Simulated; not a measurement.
# ScSi12, PBE: a self-consistent calculation at fixed positions

Program: an electronic-structure code (development build), plane waves with its own PAW datasets. The cell is a known structure type with other elements put in, then strained and with its atoms displaced. It was generated, and needn't be a real material.

## Input

Lengths are in Å, energies in eV and positions fractional. Keys for the starting density, mixing and convergence are left out.

```yaml
crystal:
  lattice:
    - [0.000563, 4.740584, 4.738965]
    - [4.739277, 0.001249, 4.73828]
    - [4.739006, 4.739627, 0.00152]
  atoms:
    - { symbol: Sc, position: [0.032824, 0.981544, 0.994912] }
    - { symbol: Si, position: [0.829683, 0.519191, 0.484948] }
    - { symbol: Si, position: [0.82099, 0.52417, 0.14142] }
    - { symbol: Si, position: [0.491094, 0.830471, 0.156866] }
    - { symbol: Si, position: [0.489959, 0.809511, 0.528582] }
    - { symbol: Si, position: [0.159853, 0.498032, 0.509148] }
    - { symbol: Si, position: [0.514687, 0.193962, 0.449061] }
    - { symbol: Si, position: [0.516225, 0.145853, 0.835769] }
    - { symbol: Si, position: [0.171666, 0.514701, 0.825902] }
    - { symbol: Si, position: [0.159338, 0.869052, 0.506534] }
    - { symbol: Si, position: [0.525387, 0.508035, 0.833961] }
    - { symbol: Si, position: [0.503585, 0.52548, 0.131435] }
    - { symbol: Si, position: [0.838988, 0.167595, 0.493475] }
kpoints:
  mp_grid: { grid: [4, 4, 4], shift: [0.0, 0.0, 0.0] }
magnetization:
  spin_polarized: false
scf:
  occupations: { method: fermi_dirac }
  lower_state_search: "off"
hamiltonian:
  pseudopotentials: { kind: paw }
  xc: pbe
basis:
  ecutwfc: 420
```

## Result

- Free energy: -9751.8647 eV per cell, -750.1434 eV per atom (its zero depends on the PAW datasets)
- Energy extrapolated to zero smearing: -9751.7570 eV per cell
- Valence electrons: 59
- k-points at the start of the run: 36
- Spin: not polarised

Electrons near each atom are the smooth valence density's integral over a sphere (radii in Å: Sc 1.40, Si 1.40). The spheres may overlap, only waves up to 11 Å⁻¹ are summed, and the values aren't ionic charges.

| Atom | Electrons |
|---|---|
| Sc 1 | 9.18 |
| Si 2 | 4.16 |
| Si 3 | 4.13 |
| Si 4 | 4.28 |
| Si 5 | 4.30 |
| Si 6 | 3.90 |
| Si 7 | 3.94 |
| Si 8 | 3.86 |
| Si 9 | 3.95 |
| Si 10 | 4.18 |
| Si 11 | 4.37 |
| Si 12 | 4.52 |
| Si 13 | 4.14 |

Long-wave Fourier components of the smooth valence density, as its integral over the cell times exp(-iG·r), in electrons:

| h k l | d, Å | Re | Im |
|---|---|---|---|
| 1 1 1 | 5.473 | 1.34 | -0.53 |
| 1 0 0 | 5.472 | 0.40 | -0.94 |
| 0 1 0 | 5.471 | 0.55 | 2.47 |
| 0 0 1 | 5.471 | 1.75 | 0.56 |
| 1 0 1 | 4.739 | 7.10 | -0.74 |
| 0 1 1 | 4.739 | 6.82 | 1.79 |
| 1 1 0 | 4.738 | 9.14 | -2.12 |
| 2 1 1 | 3.352 | 2.39 | -1.29 |
| 1 1 2 | 3.351 | 2.00 | -1.17 |
| 1 -1 0 | 3.351 | 2.83 | -2.37 |
| 1 2 1 | 3.351 | 1.12 | 0.65 |
| 1 0 -1 | 3.350 | 1.60 | -1.43 |
| 0 1 -1 | 3.350 | 3.03 | 1.32 |
| 2 1 2 | 2.858 | 8.70 | -1.55 |

This state isn't known to be the ground state.
